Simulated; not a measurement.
# K4I3Br, Hartree-Fock: a self-consistent calculation at fixed positions

Program: an electronic-structure code (development build), plane waves with its own PAW datasets. The cell is a known structure type with other elements put in, at an estimated volume. It was generated, and needn't be a real material.

## Input

Lengths are in Å, energies in eV and positions fractional. Keys for the starting density, mixing and convergence are left out.

```yaml
crystal:
  lattice:
    - [7.08432, 0.0, 0.0]
    - [0.0, 7.08432, 0.0]
    - [0.0, 0.0, 7.08432]
  atoms:
    - { symbol: K, position: [0.0, 0.0, 0.0] }
    - { symbol: K, position: [0.5, 0.5, 0.0] }
    - { symbol: K, position: [0.5, 0.0, 0.5] }
    - { symbol: K, position: [0.0, 0.5, 0.5] }
    - { symbol: I, position: [0.0, 0.5, 0.0] }
    - { symbol: I, position: [0.0, 0.0, 0.5] }
    - { symbol: I, position: [0.5, 0.0, 0.0] }
    - { symbol: Br, position: [0.5, 0.5, 0.5] }
kpoints:
  mp_grid: { grid: [2, 2, 2], shift: [0, 0, 0] }
magnetization:
  spin_polarized: false
scf:
  occupations: { method: fermi_dirac }
hamiltonian:
  pseudopotentials: { kind: paw }
  xc: hf
basis:
  ecutwfc: 420
```

## Result

The hybrid ran on the mesh above. Its free energy and density were then corrected to a 3×3×3 mesh, by adding the change that a PBE run showed between the two meshes.

- Free energy: -31197.8247 eV per cell, -3899.7281 eV per atom (its zero depends on the PAW datasets)
- Valence electrons: 94
- k-points at the start of the run: 4
- Spin: not polarised

Electrons near each atom are the smooth valence density's integral over a sphere (radii in Å: K 1.40, I 1.40, Br 1.40). The spheres may overlap, only waves up to 11 Å⁻¹ are summed, and the values aren't ionic charges.

| Atom | Electrons |
|---|---|
| K 1 | 7.79 |
| K 2 | 7.79 |
| K 3 | 7.79 |
| K 4 | 7.79 |
| I 5 | 15.14 |
| I 6 | 15.14 |
| I 7 | 15.14 |
| Br 8 | 6.12 |

Long-wave Fourier components of the smooth valence density, as its integral over the cell times exp(-iG·r), in electrons:

| h k l | d, Å | Re | Im |
|---|---|---|---|
| 0 0 1 | 7.084 | 9.24 | 0.00 |
| 0 1 0 | 7.084 | 9.24 | 0.00 |
| 1 0 0 | 7.084 | 9.24 | 0.00 |
| 0 1 1 | 5.009 | -8.64 | 0.00 |
| 0 1 -1 | 5.009 | -8.64 | 0.00 |
| 1 0 1 | 5.009 | -8.64 | 0.00 |
| 1 0 -1 | 5.009 | -8.64 | 0.00 |
| 1 1 0 | 5.009 | -8.64 | 0.00 |
| 1 -1 0 | 5.009 | -8.64 | 0.00 |
| 1 1 1 | 4.090 | -17.5 | 0.00 |
| 1 1 -1 | 4.090 | -17.5 | 0.00 |
| 1 -1 1 | 4.090 | -17.5 | 0.00 |
| 1 -1 -1 | 4.090 | -17.5 | 0.00 |
| 0 0 2 | 3.542 | 61.4 | 0.00 |

This state isn't known to be the ground state.
